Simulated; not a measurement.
# Be15O16, PBE +U: a self-consistent calculation at fixed positions

Program: an electronic-structure code (development build), plane waves with its own PAW datasets. The cell is a crystal's, with a point defect. It was generated, and needn't be a real material.

## Input

Lengths are in Å, energies in eV and positions fractional. Keys for the starting density, mixing and convergence are left out.

```yaml
crystal:
  lattice:
    - [5.46895611, 0.0, 0.0]
    - [-2.73447805, 4.73625492, 0.0]
    - [0.0, 0.0, 8.83236411]
  atoms:
    - { symbol: Be, position: [0.166666667, 0.833333333, 0.5] }
    - { symbol: Be, position: [0.166666667, 0.333333333, 0.0] }
    - { symbol: Be, position: [0.166666667, 0.333333333, 0.5] }
    - { symbol: Be, position: [0.666666667, 0.833333333, 0.0] }
    - { symbol: Be, position: [0.666666667, 0.833333333, 0.5] }
    - { symbol: Be, position: [0.666666667, 0.333333333, 0.0] }
    - { symbol: Be, position: [0.666666667, 0.333333333, 0.5] }
    - { symbol: Be, position: [0.333333333, 0.666666667, 0.25] }
    - { symbol: Be, position: [0.333333333, 0.666666667, 0.75] }
    - { symbol: Be, position: [0.333333333, 0.166666667, 0.25] }
    - { symbol: Be, position: [0.333333333, 0.166666667, 0.75] }
    - { symbol: Be, position: [0.833333333, 0.666666667, 0.25] }
    - { symbol: Be, position: [0.833333333, 0.666666667, 0.75] }
    - { symbol: Be, position: [0.833333333, 0.166666667, 0.25] }
    - { symbol: Be, position: [0.833333333, 0.166666667, 0.75] }
    - { symbol: O, position: [0.166666667, 0.833333333, 0.1895] }
    - { symbol: O, position: [0.166666667, 0.833333333, 0.6895] }
    - { symbol: O, position: [0.166666667, 0.333333333, 0.1895] }
    - { symbol: O, position: [0.166666667, 0.333333333, 0.6895] }
    - { symbol: O, position: [0.666666667, 0.833333333, 0.1895] }
    - { symbol: O, position: [0.666666667, 0.833333333, 0.6895] }
    - { symbol: O, position: [0.666666667, 0.333333333, 0.1895] }
    - { symbol: O, position: [0.666666667, 0.333333333, 0.6895] }
    - { symbol: O, position: [0.333333333, 0.666666667, 0.4395] }
    - { symbol: O, position: [0.333333333, 0.666666667, 0.9395], spin: 1.0 }
    - { symbol: O, position: [0.333333333, 0.166666667, 0.4395] }
    - { symbol: O, position: [0.333333333, 0.166666667, 0.9395], spin: 1.0 }
    - { symbol: O, position: [0.833333333, 0.666666667, 0.4395] }
    - { symbol: O, position: [0.833333333, 0.666666667, 0.9395] }
    - { symbol: O, position: [0.833333333, 0.166666667, 0.4395] }
    - { symbol: O, position: [0.833333333, 0.166666667, 0.9395] }
kpoints:
  mp_grid: { grid: [4, 4, 2], shift: [0.0, 0.0, 0.0] }
magnetization:
  spin_polarized: true
scf:
  occupations: { method: fermi_dirac, width: 0.0282 }
  lower_state_search: full
hamiltonian:
  pseudopotentials: { kind: paw }
  xc: pbe
  hubbard:
    projectors: all-electron-ortho-atomic
    sites: [{ species: O, l: p, u_eff: 6.63 }]
basis:
  ecutwfc: 420
```

## Result

- Free energy: -10486.0790 eV per cell, -338.2606 eV per atom (its zero depends on the PAW datasets)
- Energy extrapolated to zero smearing: -10486.0790 eV per cell
- Valence electrons: 126
- k-points at the start of the run: 14
- Spin: collinear
- Total spin moment of the cell: about 2.0 μB

Electrons near each atom are the smooth valence density's integral over a sphere (radii in Å: Be 1.31, O 0.95). The spheres may overlap, only waves up to 11 Å⁻¹ are summed, and the values aren't ionic charges. The spin moments are the program's own, from other spheres that don't overlap.

| Atom | Electrons | Spin moment, μB |
|---|---|---|
| Be 1 | 4.13 | 0.00 |
| Be 2 | 4.14 | 0.00 |
| Be 3 | 4.11 | 0.00 |
| Be 4 | 4.08 | 0.00 |
| Be 5 | 4.11 | 0.00 |
| Be 6 | 4.08 | 0.00 |
| Be 7 | 4.11 | 0.00 |
| Be 8 | 4.08 | 0.00 |
| Be 9 | 4.11 | 0.00 |
| Be 10 | 4.08 | 0.00 |
| Be 11 | 4.11 | 0.00 |
| Be 12 | 4.09 | 0.00 |
| Be 13 | 4.08 | 0.00 |
| Be 14 | 4.13 | 0.00 |
| Be 15 | 4.11 | 0.00 |
| O 16 | 5.61 | 0.66 |
| O 17 | 5.97 | 0.00 |
| O 18 | 5.98 | 0.00 |
| O 19 | 5.98 | 0.00 |
| O 20 | 5.98 | 0.00 |
| O 21 | 5.98 | 0.00 |
| O 22 | 5.98 | 0.00 |
| O 23 | 5.98 | 0.00 |
| O 24 | 5.98 | 0.01 |
| O 25 | 5.87 | 0.09 |
| O 26 | 5.98 | 0.01 |
| O 27 | 5.87 | 0.09 |
| O 28 | 5.97 | 0.01 |
| O 29 | 5.61 | 0.66 |
| O 30 | 5.98 | 0.00 |
| O 31 | 5.98 | 0.00 |

Long-wave Fourier components of the smooth valence density, as its integral over the cell times exp(-iG·r), in electrons:

| h k l | d, Å | Re | Im |
|---|---|---|---|
| 0 0 1 | 8.832 | -1.59 | 0.19 |
| 1 0 0 | 4.736 | -0.81 | 0.78 |
| 1 -1 0 | 4.736 | 0.51 | 1.37 |
| 0 1 0 | 4.736 | -0.51 | -1.37 |
| 0 0 2 | 4.416 | -0.85 | 0.07 |
| 1 0 1 | 4.174 | -0.33 | 0.61 |
| 1 0 -1 | 4.174 | -1.06 | 0.47 |
| 1 -1 1 | 4.174 | 0.52 | 0.88 |
| 1 -1 -1 | 4.174 | 0.21 | 1.24 |
| 0 1 1 | 4.174 | -0.52 | -0.88 |
| 0 1 -1 | 4.174 | -0.21 | -1.24 |
| 1 0 2 | 3.230 | -0.02 | 0.12 |
| 1 0 -2 | 3.230 | -0.66 | 0.21 |
| 1 -1 2 | 3.230 | 0.05 | 0.34 |

This state isn't known to be the ground state.
